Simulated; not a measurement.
# Li3H5Ca2Cl2, r2SCAN: a self-consistent calculation at fixed positions

Program: an electronic-structure code (development build), plane waves with its own PAW datasets. The cell is a stack of two films. It was generated, and needn't be a real material.

## Input

Lengths are in Å, energies in eV and positions fractional. Keys for the starting density, mixing and convergence are left out.

```yaml
crystal:
  lattice:
    - [3.268015, -0.030771, 0.105624]
    - [-0.036218, 3.97683, 0.049485]
    - [0.376065, 0.149687, 11.858306]
  atoms:
    - { symbol: Li, position: [0.952061, 0.839532, 0.055893] }
    - { symbol: Li, position: [0.435725, 0.363853, 0.171643] }
    - { symbol: Li, position: [0.962497, 0.898508, 0.26555] }
    - { symbol: H, position: [0.948634, 0.329713, 0.065225] }
    - { symbol: H, position: [0.406831, 0.850849, 0.149334] }
    - { symbol: H, position: [0.923157, 0.379974, 0.273631] }
    - { symbol: Ca, position: [0.978367, 0.182818, 0.726954] }
    - { symbol: Ca, position: [0.449676, 0.703659, 0.545453] }
    - { symbol: H, position: [0.969459, 0.632545, 0.633217] }
    - { symbol: H, position: [0.466902, 0.160868, 0.640694] }
    - { symbol: Cl, position: [0.953161, 0.173842, 0.445097] }
    - { symbol: Cl, position: [0.435924, 0.681207, 0.840538] }
kpoints:
  mp_grid: { grid: [6, 5, 2], shift: [0.0, 0.0, 0.0] }
magnetization:
  spin_polarized: false
scf:
  occupations: { method: fermi_dirac, width: 0.0136 }
  lower_state_search: "off"
hamiltonian:
  pseudopotentials: { kind: paw }
  xc: r2scan
basis:
  ecutwfc: 500
```

## Result

- Free energy: -6514.9854 eV per cell, -542.9154 eV per atom (its zero depends on the PAW datasets)
- Energy extrapolated to zero smearing: -6514.9854 eV per cell
- Valence electrons: 48
- k-points at the start of the run: 32
- Spin: not polarised

Electrons near each atom are the smooth valence density's integral over a sphere (radii in Å: Li 1.40, H 0.66, Ca 1.40, Cl 1.28). The spheres may overlap, only waves up to 11 Å⁻¹ are summed, and the values aren't ionic charges.

| Atom | Electrons |
|---|---|
| Li 1 | 2.65 |
| Li 2 | 2.80 |
| Li 3 | 2.75 |
| H 4 | 0.64 |
| H 5 | 0.67 |
| H 6 | 0.66 |
| Ca 7 | 8.65 |
| Ca 8 | 8.67 |
| H 9 | 0.78 |
| H 10 | 0.78 |
| Cl 11 | 6.32 |
| Cl 12 | 6.26 |

Long-wave Fourier components of the smooth valence density, as its integral over the cell times exp(-iG·r), in electrons:

| h k l | d, Å | Re | Im |
|---|---|---|---|
| 0 0 1 | 11.837 | -9.25 | 8.36 |
| 0 0 2 | 5.918 | -1.71 | -4.44 |
| 0 1 0 | 3.975 | 1.65 | 0.91 |
| 0 0 3 | 3.946 | -7.80 | -3.34 |
| 0 1 1 | 3.798 | -1.98 | 0.79 |
| 0 1 -1 | 3.739 | -0.77 | 1.99 |
| 0 1 2 | 3.340 | -1.24 | 6.99 |
| 1 0 0 | 3.263 | 3.21 | -0.98 |
| 0 1 -2 | 3.261 | -1.84 | 6.26 |
| 1 0 1 | 3.198 | 1.52 | -1.68 |
| 1 0 -1 | 3.095 | -1.29 | 1.24 |
| 0 0 4 | 2.959 | 5.26 | -2.41 |
| 1 0 2 | 2.938 | -5.95 | 0.92 |
| 0 1 3 | 2.837 | -7.17 | -10.5 |

This state isn't known to be the ground state.
